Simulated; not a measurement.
# Ba2Cd2Sb2F2, PBE: a self-consistent calculation at fixed positions

Program: an electronic-structure code (development build), plane waves with its own PAW datasets. The cell is strained, with displaced atoms. It was generated, and needn't be a real material.

## Input

Lengths are in Å, energies in eV and positions fractional. Keys for the starting density, mixing and convergence are left out.

```yaml
crystal:
  lattice:
    - [4.460671, -0.019808, 0.087721]
    - [-0.019808, 4.473301, 0.044388]
    - [0.186583, 0.094413, 9.971458]
  atoms:
    - { symbol: Ba, position: [0.242879, 0.257105, 0.35443] }
    - { symbol: Ba, position: [0.741577, 0.771156, 0.634986] }
    - { symbol: Cd, position: [0.250629, 0.740527, 0.9916] }
    - { symbol: Cd, position: [0.739032, 0.261915, 0.002259] }
    - { symbol: Sb, position: [0.241591, 0.265187, 0.807064] }
    - { symbol: Sb, position: [0.796517, 0.71178, 0.201806] }
    - { symbol: F, position: [0.266717, 0.713015, 0.503899] }
    - { symbol: F, position: [0.735977, 0.241323, 0.499983] }
kpoints:
  mp_grid: { grid: [4, 4, 2], shift: [0.5, 0.0, 0.0] }
magnetization:
  spin_polarized: false
scf:
  occupations: { method: methfessel_paxton, width: 0.1018 }
  lower_state_search: "off"
hamiltonian:
  pseudopotentials: { kind: paw }
  xc: pbe
basis:
  ecutwfc: 420
```

## Result

- Free energy: -43002.0741 eV per cell, -5375.2593 eV per atom (its zero depends on the PAW datasets)
- Energy extrapolated to zero smearing: -43002.0741 eV per cell
- Valence electrons: 104
- k-points at the start of the run: 16
- Spin: not polarised

Electrons near each atom are the smooth valence density's integral over a sphere (radii in Å: Ba 1.40, Cd 1.40, Sb 1.40, F 0.96). The spheres may overlap, only waves up to 11 Å⁻¹ are summed, and the values aren't ionic charges.

| Atom | Electrons |
|---|---|
| Ba 1 | 7.39 |
| Ba 2 | 7.39 |
| Cd 3 | 18.74 |
| Cd 4 | 18.72 |
| Sb 5 | 13.20 |
| Sb 6 | 13.21 |
| F 7 | 6.71 |
| F 8 | 6.71 |

Long-wave Fourier components of the smooth valence density, as its integral over the cell times exp(-iG·r), in electrons:

| h k l | d, Å | Re | Im |
|---|---|---|---|
| 0 0 1 | 9.964 | 22.5 | 0.25 |
| 0 0 2 | 4.982 | 25.2 | 1.88 |
| 0 1 0 | 4.473 | -6.70 | -0.47 |
| 1 0 0 | 4.458 | 1.45 | -0.49 |
| 1 0 1 | 4.129 | 14.8 | -3.96 |
| 0 1 1 | 4.111 | 8.72 | 1.44 |
| 0 1 -1 | 4.051 | -13.7 | -2.91 |
| 1 0 -1 | 4.012 | -12.1 | 1.88 |
| 1 0 2 | 3.388 | 16.7 | -0.55 |
| 0 1 2 | 3.361 | 17.9 | -0.15 |
| 0 0 3 | 3.321 | 7.85 | 4.16 |
| 0 1 -2 | 3.296 | -18.2 | -0.15 |
| 1 0 -2 | 3.260 | -25.6 | 1.03 |
| 1 -1 0 | 3.172 | -14.1 | -1.74 |

This state isn't known to be the ground state.
